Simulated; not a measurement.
# FLiSi, r2SCAN: a self-consistent calculation at fixed positions

Program: an electronic-structure code (development build), plane waves with its own PAW datasets. The cell is a known structure type with other elements put in, then strained and with its atoms displaced. It was generated, and needn't be a real material.

## Input

Lengths are in Å, energies in eV and positions fractional. Keys for the starting density, mixing and convergence are left out.

```yaml
crystal:
  lattice:
    - [-0.042724, 2.880181, 2.90686]
    - [2.780096, 0.006001, 2.858135]
    - [2.818653, 2.870012, -0.032555]
  atoms:
    - { symbol: F, position: [0.007159, 0.014871, 0.028998] }
    - { symbol: Li, position: [0.493645, 0.502584, 0.506757] }
    - { symbol: Si, position: [0.250208, 0.267677, 0.260386] }
kpoints:
  mp_grid: { grid: [5, 6, 5], shift: [0.0, 0.0, 0.0] }
magnetization:
  spin_polarized: false
scf:
  occupations: { method: fermi_dirac }
  lower_state_search: "off"
hamiltonian:
  pseudopotentials: { kind: paw }
  xc: r2scan
basis:
  ecutwfc: 500
```

## Result

- Free energy: -1650.7655 eV per cell, -550.2552 eV per atom (its zero depends on the PAW datasets)
- Energy extrapolated to zero smearing: -1650.7426 eV per cell
- Valence electrons: 14
- k-points at the start of the run: 76
- Spin: not polarised

Electrons near each atom are the smooth valence density's integral over a sphere (radii in Å: F 0.96, Li 1.40, Si 1.40). The spheres may overlap, only waves up to 11 Å⁻¹ are summed, and the values aren't ionic charges.

| Atom | Electrons |
|---|---|
| F 1 | 6.63 |
| Li 2 | 2.84 |
| Si 3 | 2.81 |

Long-wave Fourier components of the smooth valence density, as its integral over the cell times exp(-iG·r), in electrons:

| h k l | d, Å | Re | Im |
|---|---|---|---|
| 1 0 0 | 3.345 | 3.80 | -1.62 |
| 0 0 1 | 3.330 | 3.63 | -2.20 |
| 1 1 1 | 3.279 | 3.76 | -0.52 |
| 0 1 0 | 3.270 | 3.63 | -1.71 |
| 1 1 0 | 2.898 | 6.21 | -0.59 |
| 1 0 1 | 2.872 | 6.13 | -1.14 |
| 0 1 1 | 2.820 | 6.06 | -1.41 |
| 1 0 -1 | 2.050 | 5.61 | 0.69 |
| 2 1 1 | 2.046 | 5.38 | -1.47 |
| 0 1 -1 | 2.034 | 5.59 | 0.41 |
| 1 -1 0 | 2.014 | 5.54 | 0.27 |
| 1 1 2 | 2.011 | 5.02 | -2.05 |
| 1 2 1 | 1.993 | 5.15 | -1.67 |
| 2 1 0 | 1.758 | 1.95 | -0.80 |

This state isn't known to be the ground state.
